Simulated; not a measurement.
# F6NiSn, PBEsol with spin-orbit coupling: a self-consistent calculation at fixed positions

Program: an electronic-structure code (development build), plane waves with its own PAW datasets. The cell is a known structure type with other elements put in, at an estimated volume. It was generated, and needn't be a real material.

## Input

Lengths are in Å, energies in eV and positions fractional. Keys for the starting density, mixing and convergence are left out.

```yaml
crystal:
  lattice:
    - [5.07705687, 0.0, 0.0]
    - [-2.46735819, 4.4918105, 0.0]
    - [0.06713134, -2.67877211, 4.79692116]
  atoms:
    - { symbol: F, position: [0.2508, 0.8537, 0.7367] }
    - { symbol: F, position: [0.7492, 0.1463, 0.2633] }
    - { symbol: F, position: [0.5758, 0.4399, 0.7232] }
    - { symbol: F, position: [0.4242, 0.5601, 0.2768] }
    - { symbol: F, position: [0.8644, 0.1243, 0.7376] }
    - { symbol: F, position: [0.1356, 0.8757, 0.2624] }
    - { symbol: Ni, position: [0.0, 0.0, 0.0], spin: 2, spin_axis: [1.0, 0.0, 0.0] }
    - { symbol: Sn, position: [0.5, 0.0, 0.5] }
kpoints:
  mp_grid: { grid: [4, 5, 4], shift: [0.0, 0.5, 0.5] }
magnetization:
  noncollinear: true
  spin_orbit: true
scf:
  occupations: { method: fermi_dirac }
hamiltonian:
  pseudopotentials: { kind: paw_fr }
  xc: pbesol
basis:
  ecutwfc: 420
```

## Result

- Free energy: -16559.3475 eV per cell, -2069.9184 eV per atom (its zero depends on the PAW datasets)
- Energy extrapolated to zero smearing: -16559.3432 eV per cell
- Valence electrons: 74
- k-points at the start of the run: 40
- Spin: spinor wavefunctions
- Total spin moment of the cell: about (2.0, -0.2, -0.2) μB

Electrons near each atom are the smooth valence density's integral over a sphere (radii in Å: F 0.96, Ni 1.38, Sn 1.40). The spheres may overlap, only waves up to 11 Å⁻¹ are summed, and the values aren't ionic charges. The spin moments are the program's own, under a smooth weight round each atom that overlaps its neighbours', so an atom can show some of a neighbour's spin and they needn't add up to the total.

| Atom | Electrons | Spin moment (x, y, z), μB |
|---|---|---|
| F 1 | 6.74 | 0.09, -0.01, -0.01 |
| F 2 | 6.74 | 0.09, -0.01, -0.01 |
| F 3 | 6.74 | 0.05, -0.01, 0.00 |
| F 4 | 6.74 | 0.05, -0.01, 0.00 |
| F 5 | 6.74 | 0.08, -0.01, -0.01 |
| F 6 | 6.74 | 0.08, -0.01, -0.01 |
| Ni 7 | 17.02 | 1.66, -0.19, -0.14 |
| Sn 8 | 13.46 | 0.02, 0.00, 0.00 |

Long-wave Fourier components of the smooth valence density, as the integral over the cell of the density times exp(-iG·r), in electrons:

| h k l | d, Å | Re | Im |
|---|---|---|---|
| 0 0 1 | 4.797 | 0.74 | 0.00 |
| 1 0 0 | 4.310 | 2.11 | 0.00 |
| 1 -1 0 | 4.213 | 2.57 | 0.00 |
| 0 1 -1 | 4.202 | 2.31 | 0.00 |
| 0 1 0 | 3.922 | 29.0 | 0.00 |
| 1 -1 1 | 3.727 | 27.5 | 0.00 |
| 1 0 -1 | 3.695 | 27.3 | 0.00 |
| 1 0 1 | 2.871 | 19.7 | 0.00 |
| 1 -1 -1 | 2.800 | 16.4 | 0.00 |
| 0 1 -2 | 2.720 | 16.8 | 0.00 |
| 1 1 -1 | 2.591 | 10.2 | 0.00 |
| 1 -2 1 | 2.559 | 2.89 | 0.00 |
| 2 -1 0 | 2.538 | 3.26 | 0.00 |
| 0 1 1 | 2.498 | 8.56 | 0.00 |

This state isn't known to be the ground state.
